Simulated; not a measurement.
# PbOYb3, r2SCAN with spin-orbit coupling: a self-consistent calculation at fixed positions

Program: an electronic-structure code (development build), plane waves with its own PAW datasets. The cell matches entry 1535983 of the Crystallography Open Database, at 0.971 times its volume per atom.

## Input

Lengths are in Å, energies in eV and positions fractional. Keys for the starting density, mixing and convergence are left out.

```yaml
crystal:
  lattice:
    - [4.810658, 0.0, 0.0]
    - [0.0, 4.810658, 0.0]
    - [0.0, 0.0, 4.810658]
  atoms:
    - { symbol: Pb, position: [0.0, 0.0, 0.0] }
    - { symbol: O, position: [0.5, 0.5, 0.5] }
    - { symbol: Yb, position: [0.0, 0.5, 0.5], spin: 1, spin_axis: [0.0, 0.0, 1.0] }
    - { symbol: Yb, position: [0.5, 0.0, 0.5], spin: 1, spin_axis: [0.0, 0.0, 1.0] }
    - { symbol: Yb, position: [0.5, 0.5, 0.0], spin: 1, spin_axis: [0.0, 0.0, 1.0] }
kpoints:
  mp_grid: { grid: [4, 4, 4], shift: [0.0, 0.0, 0.0] }
magnetization:
  noncollinear: true
  spin_orbit: true
scf:
  occupations: { method: fermi_dirac }
hamiltonian:
  pseudopotentials: { kind: paw_fr }
  xc: r2scan
basis:
  ecutwfc: 500
```

## Result

- Free energy: -53807.7331 eV per cell, -10761.5466 eV per atom (its zero depends on the PAW datasets)
- Energy extrapolated to zero smearing: -53807.6221 eV per cell
- Valence electrons: 92
- k-points at the start of the run: 18
- Spin: spinor wavefunctions, with every site's spin moment under 0.01 μB

Electrons near each atom are the smooth valence density's integral over a sphere (radii in Å: Pb 1.40, O 0.95, Yb 1.40). The spheres may overlap, only waves up to 11 Å⁻¹ are summed, and the values aren't ionic charges.

| Atom | Electrons |
|---|---|
| Pb 1 | 12.23 |
| O 2 | 5.71 |
| Yb 3 | 22.10 |
| Yb 4 | 22.10 |
| Yb 5 | 22.10 |

Long-wave Fourier components of the smooth valence density, as its integral over the cell times exp(-iG·r), in electrons:

| h k l | d, Å | Re | Im |
|---|---|---|---|
| 0 0 1 | 4.811 | -14.7 | 0.00 |
| 0 1 0 | 4.811 | -14.7 | 0.00 |
| 1 0 0 | 4.811 | -14.7 | 0.00 |
| 0 1 1 | 3.402 | -4.26 | 0.00 |
| 0 1 -1 | 3.402 | -4.26 | 0.00 |
| 1 0 1 | 3.402 | -4.26 | 0.00 |
| 1 0 -1 | 3.402 | -4.26 | 0.00 |
| 1 1 0 | 3.402 | -4.26 | 0.00 |
| 1 -1 0 | 3.402 | -4.26 | 0.00 |
| 1 1 1 | 2.777 | 49.6 | 0.00 |
| 1 1 -1 | 2.777 | 49.6 | 0.00 |
| 1 -1 1 | 2.777 | 49.6 | 0.00 |
| 1 -1 -1 | 2.777 | 49.6 | 0.00 |
| 0 0 2 | 2.405 | 52.0 | 0.00 |

This state isn't known to be the ground state.
